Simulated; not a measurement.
# NC3H7, PBE: a self-consistent calculation at fixed positions

Program: an electronic-structure code (development build), plane waves with its own PAW datasets. The system is an isolated atom, molecule or cluster in a periodic box.

## Input

Lengths are in Å, energies in eV and positions fractional. Keys for the starting density, mixing and convergence are left out.

```yaml
crystal:
  lattice:
    - [10.767287, 0.0, 0.0]
    - [0.0, 11.072633, 0.0]
    - [0.0, 0.0, 11.758488]
  atoms:
    - { symbol: "N", position: [0.484949515, 0.411814446, 0.640139027] }
    - { symbol: C, position: [0.548552254, 0.492693596, 0.571054369] }
    - { symbol: C, position: [0.477088203, 0.554326707, 0.467730114] }
    - { symbol: C, position: [0.422527629, 0.468938019, 0.407060079] }
    - { symbol: H, position: [0.413348897, 0.457409591, 0.665543741] }
    - { symbol: H, position: [0.459039788, 0.355172965, 0.582499692] }
    - { symbol: H, position: [0.578882458, 0.571677221, 0.613516684] }
    - { symbol: H, position: [0.634754769, 0.454643136, 0.534444986] }
    - { symbol: H, position: [0.437950859, 0.644827035, 0.474464437] }
    - { symbol: H, position: [0.365245231, 0.504222504, 0.334456259] }
    - { symbol: H, position: [0.432027697, 0.374355433, 0.400475188] }
kpoints:
  mp_grid: { grid: [1, 1, 1], shift: [0.0, 0.0, 0.0] }
magnetization:
  spin_polarized: false
scf:
  occupations: { method: fixed }
  lower_state_search: "off"
hamiltonian:
  pseudopotentials: { kind: paw }
  xc: pbe
basis:
  ecutwfc: 420
```

## Result

- Free energy: -1247.3069 eV per cell, -113.3915 eV per atom (its zero depends on the PAW datasets)
- Valence electrons: 24
- k-points at the start of the run: 1
- Spin: not polarised

Electrons near each atom are the smooth valence density's integral over a sphere (radii in Å: N 1.02, C 1.06, H 0.66). The spheres may overlap, only waves up to 11 Å⁻¹ are summed, and the values aren't ionic charges.

| Atom | Electrons |
|---|---|
| N 1 | 5.67 |
| C 2 | 4.85 |
| C 3 | 4.56 |
| C 4 | 4.61 |
| H 5 | 1.07 |
| H 6 | 1.08 |
| H 7 | 0.94 |
| H 8 | 0.87 |
| H 9 | 0.86 |
| H 10 | 0.84 |
| H 11 | 0.91 |

Long-wave Fourier components of the smooth valence density, as its integral over the cell times exp(-iG·r), in electrons:

| h k l | d, Å | Re | Im |
|---|---|---|---|
| 0 0 1 | 11.758 | -18.7 | 3.16 |
| 0 1 0 | 11.073 | -21.0 | -3.01 |
| 1 0 0 | 10.767 | -21.3 | -2.58 |
| 0 1 1 | 8.061 | 18.5 | -0.90 |
| 0 1 -1 | 8.061 | 14.3 | 4.10 |
| 1 0 1 | 7.941 | 14.6 | -1.64 |
| 1 0 -1 | 7.941 | 18.7 | 4.96 |
| 1 1 0 | 7.719 | 17.9 | 4.85 |
| 1 -1 0 | 7.719 | 19.2 | -0.61 |
| 1 1 1 | 6.453 | -14.3 | -0.21 |
| 1 1 -1 | 6.453 | -14.1 | -5.19 |
| 1 -1 1 | 6.453 | -10.9 | 2.92 |
| 1 -1 -1 | 6.453 | -18.9 | -2.69 |
| 0 0 2 | 5.879 | 7.34 | -3.39 |

This state isn't known to be the ground state.
